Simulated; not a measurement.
# GdAu, PBE: a self-consistent calculation at fixed positions

Program: an electronic-structure code (development build), plane waves with its own PAW datasets. The cell is a known structure type with other elements put in, then strained and with its atoms displaced. It was generated, and needn't be a real material.

## Input

Lengths are in Å, energies in eV and positions fractional. Keys for the starting density, mixing and convergence are left out.

```yaml
crystal:
  lattice:
    - [-0.021948, 3.072033, 3.074724]
    - [3.041169, -0.031871, 3.084647]
    - [3.013613, 3.054399, -0.004314]
  atoms:
    - { symbol: Gd, position: [0.991481, 0.0504, 0.034868] }
    - { symbol: Au, position: [0.486217, 0.471278, 0.504461] }
kpoints:
  mp_grid: { grid: [5, 5, 5], shift: [0.0, 0.5, 0.5] }
magnetization:
  spin_polarized: false
scf:
  occupations: { method: fermi_dirac }
  lower_state_search: "off"
hamiltonian:
  pseudopotentials: { kind: paw }
  xc: pbe
basis:
  ecutwfc: 420
```

## Result

- Free energy: -22475.7528 eV per cell, -11237.8764 eV per atom (its zero depends on the PAW datasets)
- Energy extrapolated to zero smearing: -22475.3022 eV per cell
- Valence electrons: 37
- k-points at the start of the run: 63
- Spin: not polarised

Electrons near each atom are the smooth valence density's integral over a sphere (radii in Å: Gd 1.40, Au 1.40). The spheres may overlap, only waves up to 11 Å⁻¹ are summed, and the values aren't ionic charges.

| Atom | Electrons |
|---|---|
| Gd 1 | 15.84 |
| Au 2 | 17.91 |

Long-wave Fourier components of the smooth valence density, as the integral over the cell of the density times exp(-iG·r), in electrons:

| h k l | d, Å | Re | Im |
|---|---|---|---|
| 0 1 0 | 3.567 | -1.79 | -6.18 |
| 1 0 0 | 3.552 | -1.39 | -0.52 |
| 0 0 1 | 3.525 | -1.69 | -2.23 |
| 1 1 1 | 3.518 | -2.36 | -8.71 |
| 1 1 0 | 3.082 | 21.9 | 0.38 |
| 1 0 1 | 3.079 | 22.5 | -1.07 |
| 0 1 1 | 3.038 | 20.8 | -3.61 |
| 0 1 -1 | 2.183 | 15.4 | 0.94 |
| 1 -1 0 | 2.180 | 15.1 | 1.97 |
| 2 1 1 | 2.173 | 14.4 | -0.56 |
| 1 2 1 | 2.166 | 12.5 | -2.10 |
| 1 0 -1 | 2.162 | 15.1 | 2.91 |
| 1 1 2 | 2.145 | 13.3 | -3.11 |
| 1 -1 1 | 1.865 | -0.23 | 1.72 |

This state isn't known to be the ground state. Spin polarisation was switched off, and a magnetic state may lie much lower.
